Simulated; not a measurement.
# Si2Hg2Cu2, r2SCAN: a self-consistent calculation at fixed positions

Program: an electronic-structure code (development build), plane waves with its own PAW datasets. The cell is a known structure type with other elements put in, at an estimated volume. It was generated, and needn't be a real material.

## Input

Lengths are in Å, energies in eV and positions fractional. Keys for the starting density, mixing and convergence are left out.

```yaml
crystal:
  lattice:
    - [4.236121, 0.0, 0.0]
    - [-2.11806, 3.668589, 0.0]
    - [0.0, 0.0, 7.349168]
  atoms:
    - { symbol: Si, position: [0.3333, 0.6667, 0.75] }
    - { symbol: Si, position: [0.6666, 0.3333, 0.25] }
    - { symbol: Hg, position: [0.0, 0.0, 0.0] }
    - { symbol: Hg, position: [0.0, 0.0, 0.5] }
    - { symbol: Cu, position: [0.3333, 0.6667, 0.25] }
    - { symbol: Cu, position: [0.6666, 0.3333, 0.75] }
kpoints:
  mp_grid: { grid: [5, 5, 3], shift: [0.0, 0.0, 0.5] }
magnetization:
  spin_polarized: false
scf:
  occupations: { method: cold, width: 0.0226 }
  lower_state_search: "off"
hamiltonian:
  pseudopotentials: { kind: paw }
  xc: r2scan
basis:
  ecutwfc: 500
```

## Result

- Free energy: -42193.6330 eV per cell, -7032.2722 eV per atom (its zero depends on the PAW datasets)
- Energy extrapolated to zero smearing: -42193.6328 eV per cell
- Valence electrons: 86
- k-points at the start of the run: 18
- Spin: not polarised

Electrons near each atom are the smooth valence density's integral over a sphere (radii in Å: Si 1.40, Hg 1.40, Cu 1.40). The spheres may overlap, only waves up to 11 Å⁻¹ are summed, and the values aren't ionic charges.

| Atom | Electrons |
|---|---|
| Si 1 | 3.12 |
| Si 2 | 3.12 |
| Hg 3 | 18.54 |
| Hg 4 | 18.54 |
| Cu 5 | 18.53 |
| Cu 6 | 18.53 |

Long-wave Fourier components of the smooth valence density, as its integral over the cell times exp(-iG·r), in electrons:

| h k l | d, Å | Re | Im |
|---|---|---|---|
| 0 0 2 | 3.675 | -6.01 | 0.00 |
| 0 1 0 | 3.669 | 11.5 | 0.00 |
| 1 0 0 | 3.669 | 11.5 | -0.01 |
| 1 -1 0 | 3.669 | 11.5 | -0.01 |
| 0 1 1 | 3.282 | 24.0 | 0.00 |
| 0 1 -1 | 3.282 | -24.0 | 0.00 |
| 1 0 1 | 3.282 | -24.0 | -0.01 |
| 1 0 -1 | 3.282 | 24.0 | 0.01 |
| 1 -1 1 | 3.282 | 24.0 | 0.01 |
| 1 -1 -1 | 3.282 | -24.0 | -0.01 |
| 0 1 2 | 2.596 | 36.0 | 0.00 |
| 0 1 -2 | 2.596 | 36.0 | 0.00 |
| 1 0 2 | 2.596 | 36.0 | 0.00 |
| 1 0 -2 | 2.596 | 36.0 | 0.00 |

This state isn't known to be the ground state.
